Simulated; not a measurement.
# F8H6K2, a composed functional: a self-consistent calculation at fixed positions

Program: an electronic-structure code (development build), plane waves with its own PAW datasets. The cell is strained, with displaced atoms. It was generated, and needn't be a real material.

## Input

Lengths are in Å, energies in eV and positions fractional. Keys for the starting density, mixing and convergence are left out.

```yaml
crystal:
  lattice:
    - [3.66045, 2.224392, 4.02129]
    - [-3.562348, 2.075749, 4.009663]
    - [-0.079678, -3.897689, 3.795527]
  atoms:
    - { symbol: F, position: [0.584495, 0.932214, 0.251385] }
    - { symbol: F, position: [0.255426, 0.564879, 0.924407] }
    - { symbol: F, position: [0.925116, 0.252796, 0.568317] }
    - { symbol: F, position: [0.417429, 0.067994, 0.747749] }
    - { symbol: F, position: [0.751705, 0.434156, 0.066703] }
    - { symbol: F, position: [0.06582, 0.752365, 0.425983] }
    - { symbol: H, position: [0.46129, 0.052039, 0.250395] }
    - { symbol: H, position: [0.254504, 0.454682, 0.050093] }
    - { symbol: H, position: [0.045391, 0.259203, 0.447426] }
    - { symbol: H, position: [0.554136, 0.940058, 0.755199] }
    - { symbol: H, position: [0.753267, 0.538788, 0.944262] }
    - { symbol: H, position: [0.957276, 0.753217, 0.541751] }
    - { symbol: F, position: [0.247344, 0.252062, 0.252044] }
    - { symbol: F, position: [0.752538, 0.757638, 0.74899] }
    - { symbol: K, position: [0.001552, 0.005357, 0.98257] }
    - { symbol: K, position: [0.501531, 0.501982, 0.499988] }
kpoints:
  mp_grid: { grid: [3, 4, 4], shift: [0.5, 0.5, 0.0] }
magnetization:
  spin_polarized: false
scf:
  occupations: { method: fermi_dirac }
  lower_state_search: "off"
hamiltonian:
  pseudopotentials: { kind: paw }
  xc: { exchange: { rpbe: 0.13, b88: 0.87 }, correlation: pbesol }
basis:
  ecutwfc: 420
```

## Result

- Free energy: -9683.3291 eV per cell, -605.2081 eV per atom (its zero depends on the PAW datasets)
- Energy extrapolated to zero smearing: -9683.3291 eV per cell
- Valence electrons: 80
- k-points at the start of the run: 24
- Spin: not polarised

Electrons near each atom are the smooth valence density's integral over a sphere (radii in Å: F 0.96, H 0.66, K 1.40). The spheres may overlap, only waves up to 11 Å⁻¹ are summed, and the values aren't ionic charges.

| Atom | Electrons |
|---|---|
| F 1 | 6.91 |
| F 2 | 6.97 |
| F 3 | 6.93 |
| F 4 | 6.86 |
| F 5 | 6.99 |
| F 6 | 6.97 |
| H 7 | 1.38 |
| H 8 | 1.71 |
| H 9 | 1.45 |
| H 10 | 1.12 |
| H 11 | 1.86 |
| H 12 | 1.74 |
| F 13 | 6.79 |
| F 14 | 6.79 |
| K 15 | 7.88 |
| K 16 | 7.87 |

Long-wave Fourier components of the smooth valence density, as its integral over the cell times exp(-iG·r), in electrons:

| h k l | d, Å | Re | Im |
|---|---|---|---|
| 1 0 0 | 5.655 | 0.56 | 0.45 |
| 0 1 0 | 5.486 | 0.10 | -0.21 |
| 0 0 1 | 5.225 | -0.30 | 0.88 |
| 1 1 0 | 4.375 | -3.61 | 0.05 |
| 0 1 1 | 4.232 | -3.77 | 0.43 |
| 1 0 1 | 4.165 | -2.62 | 0.02 |
| 1 1 1 | 3.935 | 0.95 | 0.54 |
| 1 -1 0 | 3.609 | 6.77 | 0.51 |
| 1 0 -1 | 3.577 | 4.70 | -0.44 |
| 0 1 -1 | 3.453 | 5.22 | -0.84 |
| 1 -1 -1 | 3.020 | 0.09 | -0.20 |
| 1 1 -1 | 2.973 | -0.72 | -1.05 |
| 1 -1 1 | 2.921 | 0.56 | 0.64 |
| 2 0 0 | 2.827 | 0.95 | 0.57 |

This state isn't known to be the ground state.
